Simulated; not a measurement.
# F9Ta2Na2Ca3, PBEsol: a self-consistent calculation at fixed positions

Program: an electronic-structure code (development build), plane waves with its own PAW datasets. The cell is a known structure type with other elements put in, at an estimated volume. It was generated, and needn't be a real material.

## Input

Lengths are in Å, energies in eV and positions fractional. Keys for the starting density, mixing and convergence are left out.

```yaml
crystal:
  lattice:
    - [2.923387, 5.063455, 0.0]
    - [-2.923387, 5.063455, 0.0]
    - [-2.923387, 1.687815, 8.047282]
  atoms:
    - { symbol: F, position: [0.1574, 0.0548, 0.312] }
    - { symbol: F, position: [0.7878, 0.8454, 0.312] }
    - { symbol: F, position: [0.3668, 0.4758, 0.312] }
    - { symbol: F, position: [0.2122, 0.9452, 0.688] }
    - { symbol: F, position: [0.6332, 0.1546, 0.688] }
    - { symbol: F, position: [0.8426, 0.5242, 0.688] }
    - { symbol: F, position: [0.2617, 0.7383, 0.0] }
    - { symbol: F, position: [0.0, 0.2617, 0.0] }
    - { symbol: F, position: [0.7383, 0.0, 0.0] }
    - { symbol: Ta, position: [0.06481, 0.87038, 0.19443] }
    - { symbol: Ta, position: [0.93519, 0.12962, 0.80557] }
    - { symbol: Na, position: [0.202, 0.596, 0.606] }
    - { symbol: Na, position: [0.798, 0.404, 0.394] }
    - { symbol: Ca, position: [0.36845, 0.2631, 0.10535] }
    - { symbol: Ca, position: [0.63155, 0.7369, 0.89465] }
    - { symbol: Ca, position: [0.5, 0.0, 0.5] }
kpoints:
  mp_grid: { grid: [4, 4, 3], shift: [0.0, 0.5, 0.0] }
magnetization:
  spin_polarized: false
scf:
  occupations: { method: fermi_dirac }
  lower_state_search: "off"
hamiltonian:
  pseudopotentials: { kind: paw }
  xc: pbesol
basis:
  ecutwfc: 420
```

## Result

- Free energy: -35155.6201 eV per cell, -2197.2263 eV per atom (its zero depends on the PAW datasets)
- Energy extrapolated to zero smearing: -35155.3669 eV per cell
- Valence electrons: 137
- k-points at the start of the run: 16
- Spin: not polarised

Electrons near each atom are the smooth valence density's integral over a sphere (radii in Å: F 0.96, Ta 1.40, Na 1.40, Ca 1.40). The spheres may overlap, only waves up to 11 Å⁻¹ are summed, and the values aren't ionic charges.

| Atom | Electrons |
|---|---|
| F 1 | 6.76 |
| F 2 | 6.76 |
| F 3 | 6.76 |
| F 4 | 6.76 |
| F 5 | 6.76 |
| F 6 | 6.76 |
| F 7 | 6.75 |
| F 8 | 6.75 |
| F 9 | 6.75 |
| Ta 10 | 11.67 |
| Ta 11 | 11.67 |
| Na 12 | 8.34 |
| Na 13 | 8.34 |
| Ca 14 | 8.56 |
| Ca 15 | 8.56 |
| Ca 16 | 8.53 |

Long-wave Fourier components of the smooth valence density, as its integral over the cell times exp(-iG·r), in electrons:

| h k l | d, Å | Re | Im |
|---|---|---|---|
| 0 0 1 | 8.047 | 4.77 | 0.00 |
| 1 1 0 | 4.956 | 11.3 | 0.00 |
| 0 1 1 | 4.956 | 11.3 | 0.00 |
| 1 0 0 | 4.956 | 11.3 | 0.00 |
| 0 1 0 | 4.669 | 18.2 | 0.00 |
| 1 0 -1 | 4.669 | 18.2 | 0.00 |
| 1 1 1 | 4.669 | 18.2 | 0.00 |
| 0 0 2 | 4.024 | -7.34 | 0.00 |
| 1 0 1 | 3.879 | -4.41 | 0.00 |
| 1 1 -1 | 3.879 | -4.41 | 0.00 |
| 0 1 2 | 3.879 | -4.41 | 0.00 |
| 0 1 -1 | 3.494 | 6.80 | 0.00 |
| 1 0 -2 | 3.494 | 6.79 | 0.00 |
| 1 1 2 | 3.494 | 6.79 | 0.00 |

This state isn't known to be the ground state.
